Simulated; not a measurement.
# Cs2MoNaF6, PBEsol: a self-consistent calculation at fixed positions

Program: an electronic-structure code (development build), plane waves with its own PAW datasets. The cell is a known structure type with other elements put in, then strained and with its atoms displaced. It was generated, and needn't be a real material.

## Input

Lengths are in Å, energies in eV and positions fractional. Keys for the starting density, mixing and convergence are left out.

```yaml
crystal:
  lattice:
    - [0.030499, 4.361387, 4.316266]
    - [4.334598, 0.007621, 4.339145]
    - [4.333281, 4.382949, 0.008937]
  atoms:
    - { symbol: Cs, position: [0.262733, 0.240996, 0.233976] }
    - { symbol: Cs, position: [0.74681, 0.756006, 0.743386] }
    - { symbol: Mo, position: [0.006996, 0.998814, 0.0009] }
    - { symbol: Na, position: [0.508487, 0.490499, 0.486338] }
    - { symbol: F, position: [0.784309, 0.226463, 0.235312] }
    - { symbol: F, position: [0.235469, 0.764684, 0.235621] }
    - { symbol: F, position: [0.240459, 0.773391, 0.741412] }
    - { symbol: F, position: [0.763883, 0.24074, 0.761565] }
    - { symbol: F, position: [0.22353, 0.242508, 0.759781] }
    - { symbol: F, position: [0.755933, 0.758742, 0.242105] }
kpoints:
  mp_grid: { grid: [4, 4, 4], shift: [0.0, 0.0, 0.0] }
magnetization:
  spin_polarized: false
scf:
  occupations: { method: fermi_dirac }
  lower_state_search: "off"
hamiltonian:
  pseudopotentials: { kind: paw }
  xc: pbesol
basis:
  ecutwfc: 420
```

## Result

- Free energy: -22355.8422 eV per cell, -2235.5842 eV per atom (its zero depends on the PAW datasets)
- Energy extrapolated to zero smearing: -22355.6411 eV per cell
- Valence electrons: 83
- k-points at the start of the run: 36
- Spin: not polarised

Electrons near each atom are the smooth valence density's integral over a sphere (radii in Å: Cs 1.40, Mo 1.40, Na 1.40, F 0.96). The spheres may overlap, only waves up to 11 Å⁻¹ are summed, and the values aren't ionic charges.

| Atom | Electrons |
|---|---|
| Cs 1 | 6.71 |
| Cs 2 | 6.71 |
| Mo 3 | 12.87 |
| Na 4 | 8.45 |
| F 5 | 6.72 |
| F 6 | 6.71 |
| F 7 | 6.69 |
| F 8 | 6.69 |
| F 9 | 6.72 |
| F 10 | 6.69 |

Long-wave Fourier components of the smooth valence density, as its integral over the cell times exp(-iG·r), in electrons:

| h k l | d, Å | Re | Im |
|---|---|---|---|
| 1 1 1 | 5.026 | 5.65 | -1.05 |
| 0 1 0 | 5.014 | 7.17 | -0.36 |
| 0 0 1 | 5.011 | 5.46 | -0.66 |
| 1 0 0 | 4.979 | 6.70 | -0.07 |
| 1 0 1 | 4.368 | 20.0 | -0.14 |
| 1 1 0 | 4.323 | 20.0 | -2.04 |
| 0 1 1 | 4.319 | 20.1 | -0.86 |
| 1 1 2 | 3.082 | 9.78 | 1.32 |
| 0 1 -1 | 3.078 | 9.81 | -1.01 |
| 2 1 1 | 3.068 | 9.99 | -2.45 |
| 1 2 1 | 3.067 | 9.86 | 0.33 |
| 1 -1 0 | 3.061 | 10.1 | -0.02 |
| 1 0 -1 | 3.044 | 9.84 | -1.05 |
| 1 0 2 | 2.634 | -3.07 | -1.25 |

This state isn't known to be the ground state.
